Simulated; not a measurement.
# Si2AsK2Pb2, a composed functional: a self-consistent calculation at fixed positions

Program: an electronic-structure code (development build), plane waves with its own PAW datasets. The cell is a known structure type with other elements put in, then strained and with its atoms displaced. It was generated, and needn't be a real material.

## Input

Lengths are in Å, energies in eV and positions fractional. Keys for the starting density, mixing and convergence are left out.

```yaml
crystal:
  lattice:
    - [3.070399, 5.069747, 0.022863]
    - [-2.936125, 4.992224, 0.131223]
    - [-0.146083, 0.119932, 7.99686]
  atoms:
    - { symbol: Si, position: [0.000696, 0.998407, 0.281549] }
    - { symbol: Si, position: [0.99662, 0.998325, 0.718137] }
    - { symbol: As, position: [0.997525, 0.99617, 0.502341] }
    - { symbol: K, position: [0.33668, 0.328153, 0.501599] }
    - { symbol: K, position: [0.66874, 0.668835, 0.500694] }
    - { symbol: Pb, position: [0.32809, 0.336465, 0.999697] }
    - { symbol: Pb, position: [0.663811, 0.666665, 0.003514] }
kpoints:
  mp_grid: { grid: [2, 2, 1], shift: [0, 0, 0] }
magnetization:
  spin_polarized: false
scf:
  occupations: { method: fermi_dirac }
hamiltonian:
  pseudopotentials: { kind: paw }
  xc:
    exchange: pbe
    correlation: pbe
    exx: { coeff: 0.299, omega: 0.111 }
basis:
  ecutwfc: 420
```

## Result

The hybrid ran on the mesh above. Its free energy and density were then corrected to a 4×4×3 mesh, by adding the change that a PBE run showed between the two meshes.

- Free energy: -33019.5455 eV per cell, -4717.0779 eV per atom (its zero depends on the PAW datasets)
- Valence electrons: 69
- k-points at the start of the run: 4
- Spin: not polarised

Electrons near each atom are the smooth valence density's integral over a sphere (radii in Å: Si 1.40, As 1.40, K 1.40, Pb 1.40). The spheres may overlap, only waves up to 11 Å⁻¹ are summed, and the values aren't ionic charges.

| Atom | Electrons |
|---|---|
| Si 1 | 4.34 |
| Si 2 | 4.60 |
| As 3 | 15.40 |
| K 4 | 7.82 |
| K 5 | 7.83 |
| Pb 6 | 11.82 |
| Pb 7 | 11.82 |

Long-wave Fourier components of the smooth valence density, as its integral over the cell times exp(-iG·r), in electrons:

| h k l | d, Å | Re | Im |
|---|---|---|---|
| 0 0 1 | 7.990 | -6.02 | 0.06 |
| 1 0 0 | 5.216 | 0.53 | 0.10 |
| 0 1 0 | 5.093 | 0.51 | 0.41 |
| 1 1 0 | 5.028 | 0.26 | 0.50 |
| 1 0 -1 | 4.400 | -16.8 | -0.81 |
| 0 1 1 | 4.389 | -16.9 | 0.09 |
| 1 0 1 | 4.336 | -16.3 | -0.32 |
| 1 1 1 | 4.316 | -16.6 | -0.47 |
| 0 1 -1 | 4.206 | -17.1 | -0.38 |
| 1 1 -1 | 4.197 | -15.8 | -0.93 |
| 0 0 2 | 3.995 | 39.2 | -0.91 |
| 0 1 2 | 3.218 | -4.66 | 0.16 |
| 1 0 -2 | 3.196 | -5.19 | 0.11 |
| 1 1 2 | 3.176 | -5.31 | 0.21 |

This state isn't known to be the ground state.
